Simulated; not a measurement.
# Tm2Sb2, r2SCAN: a self-consistent calculation at fixed positions

Program: an electronic-structure code (development build), plane waves with its own PAW datasets. The cell is a known structure type with other elements put in, at an estimated volume. It was generated, and needn't be a real material.

## Input

Lengths are in Å, energies in eV and positions fractional. Keys for the starting density, mixing and convergence are left out.

```yaml
crystal:
  lattice:
    - [6.15947501, 3.07973751, 3.07973751]
    - [3.07973751, 6.15947501, 3.07973751]
    - [3.07973751, 3.07973751, 6.15947501]
  atoms:
    - { symbol: Tm, position: [0.0, 0.0, 0.0], spin: 2.0 }
    - { symbol: Tm, position: [0.5, 0.5, 0.5], spin: 2.0 }
    - { symbol: Sb, position: [0.25, 0.25, 0.25] }
    - { symbol: Sb, position: [0.75, 0.75, 0.75] }
kpoints:
  mp_grid: { grid: [5, 5, 5], shift: [0.5, 0.5, 0.5] }
magnetization:
  spin_polarized: true
scf:
  occupations: { method: fermi_dirac }
hamiltonian:
  pseudopotentials: { kind: paw }
  xc: r2scan
basis:
  ecutwfc: 500
```

## Result

- Free energy: -38848.9173 eV per cell, -9712.2293 eV per atom (its zero depends on the PAW datasets)
- Energy extrapolated to zero smearing: -38848.8471 eV per cell
- Valence electrons: 76
- k-points at the start of the run: 63 (the crystal's symmetry wasn't imposed)
- Spin: collinear
- Total spin moment of the cell: about 3.4 μB

Electrons near each atom are the smooth valence density's integral over a sphere (radii in Å: Tm 1.40, Sb 1.40). The spheres may overlap, only waves up to 11 Å⁻¹ are summed, and the values aren't ionic charges. The spin moments are the program's own, from other spheres that don't overlap.

| Atom | Electrons | Spin moment, μB |
|---|---|---|
| Tm 1 | 20.77 | 1.70 |
| Tm 2 | 20.77 | 1.70 |
| Sb 3 | 13.36 | -0.01 |
| Sb 4 | 13.36 | -0.01 |

Long-wave Fourier components of the smooth valence density, as its integral over the cell times exp(-iG·r), in electrons:

| h k l | d, Å | Re | Im |
|---|---|---|---|
| 2 2 2 | 3.556 | 13.8 | 0.00 |
| 0 1 1 | 3.556 | 13.8 | 0.00 |
| 1 0 1 | 3.556 | 13.8 | 0.00 |
| 1 1 0 | 3.556 | 13.8 | 0.00 |
| 1 1 2 | 3.080 | 50.0 | 0.00 |
| 1 2 1 | 3.080 | 50.0 | 0.00 |
| 2 1 1 | 3.080 | 50.0 | 0.00 |
| 2 3 3 | 2.178 | 37.8 | 0.00 |
| 3 3 2 | 2.178 | 37.8 | 0.00 |
| 3 2 3 | 2.178 | 37.8 | 0.00 |
| 0 1 -1 | 2.178 | 37.8 | 0.00 |
| 1 0 -1 | 2.178 | 37.8 | 0.00 |
| 1 -1 0 | 2.178 | 37.8 | 0.00 |
| 3 3 4 | 1.857 | 11.0 | 0.00 |

This state isn't known to be the ground state. An open f shell has many self-consistent states, and a run often ends in a higher one.
